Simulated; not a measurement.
# AuCl6Sn, HSE06: a self-consistent calculation at fixed positions

Program: an electronic-structure code (development build), plane waves with its own PAW datasets. The cell is a known structure type with other elements put in, at an estimated volume. It was generated, and needn't be a real material.

## Input

Lengths are in Å, energies in eV and positions fractional. Keys for the starting density, mixing and convergence are left out.

```yaml
crystal:
  lattice:
    - [6.505056, 0.0, 0.0]
    - [-3.252528, 5.633545, 0.0]
    - [-3.252528, 1.877848, 5.737232]
  atoms:
    - { symbol: Au, position: [0.5, 0.5, 0.5] }
    - { symbol: Cl, position: [0.421, 0.981, 0.249] }
    - { symbol: Cl, position: [0.019, 0.191, 0.249] }
    - { symbol: Cl, position: [0.809, 0.579, 0.249] }
    - { symbol: Cl, position: [0.579, 0.019, 0.751] }
    - { symbol: Cl, position: [0.981, 0.809, 0.751] }
    - { symbol: Cl, position: [0.191, 0.421, 0.751] }
    - { symbol: Sn, position: [0.0, 0.0, 0.0] }
kpoints:
  mp_grid: { grid: [2, 2, 2], shift: [0, 0, 0] }
magnetization:
  spin_polarized: false
scf:
  occupations: { method: fermi_dirac }
hamiltonian:
  pseudopotentials: { kind: paw }
  xc: hse06
basis:
  ecutwfc: 420
```

## Result

The hybrid ran on the mesh above. Its free energy and density were then corrected to a 4×4×3 mesh, by adding the change that a PBE run showed between the two meshes.

- Free energy: -25664.1753 eV per cell, -3208.0219 eV per atom (its zero depends on the PAW datasets)
- Valence electrons: 75
- k-points at the start of the run: 4
- Spin: not polarised

Electrons near each atom are the smooth valence density's integral over a sphere (radii in Å: Au 1.40, Cl 1.28, Sn 1.40). The spheres may overlap, only waves up to 11 Å⁻¹ are summed, and the values aren't ionic charges.

| Atom | Electrons |
|---|---|
| Au 1 | 17.37 |
| Cl 2 | 6.15 |
| Cl 3 | 6.15 |
| Cl 4 | 6.15 |
| Cl 5 | 6.15 |
| Cl 6 | 6.15 |
| Cl 7 | 6.15 |
| Sn 8 | 12.14 |

Long-wave Fourier components of the smooth valence density, as its integral over the cell times exp(-iG·r), in electrons:

| h k l | d, Å | Re | Im |
|---|---|---|---|
| 0 0 1 | 5.737 | -4.55 | 0.00 |
| 0 1 0 | 5.354 | 0.56 | 0.00 |
| 1 0 0 | 5.354 | 0.56 | 0.00 |
| 1 -1 -1 | 5.354 | 0.56 | 0.00 |
| 0 1 1 | 4.713 | 22.3 | 0.00 |
| 1 0 -1 | 4.713 | 22.3 | 0.00 |
| 1 -1 0 | 4.713 | 22.3 | 0.00 |
| 0 1 -1 | 3.420 | 24.4 | 0.00 |
| 1 0 1 | 3.420 | 24.4 | 0.00 |
| 1 -1 -2 | 3.420 | 24.4 | 0.00 |
| 1 -2 -1 | 3.252 | 10.7 | 0.00 |
| 1 1 0 | 3.252 | 10.7 | 0.00 |
| 2 -1 -1 | 3.252 | 10.7 | 0.00 |
| 0 1 2 | 2.937 | -7.02 | 0.00 |

This state isn't known to be the ground state.
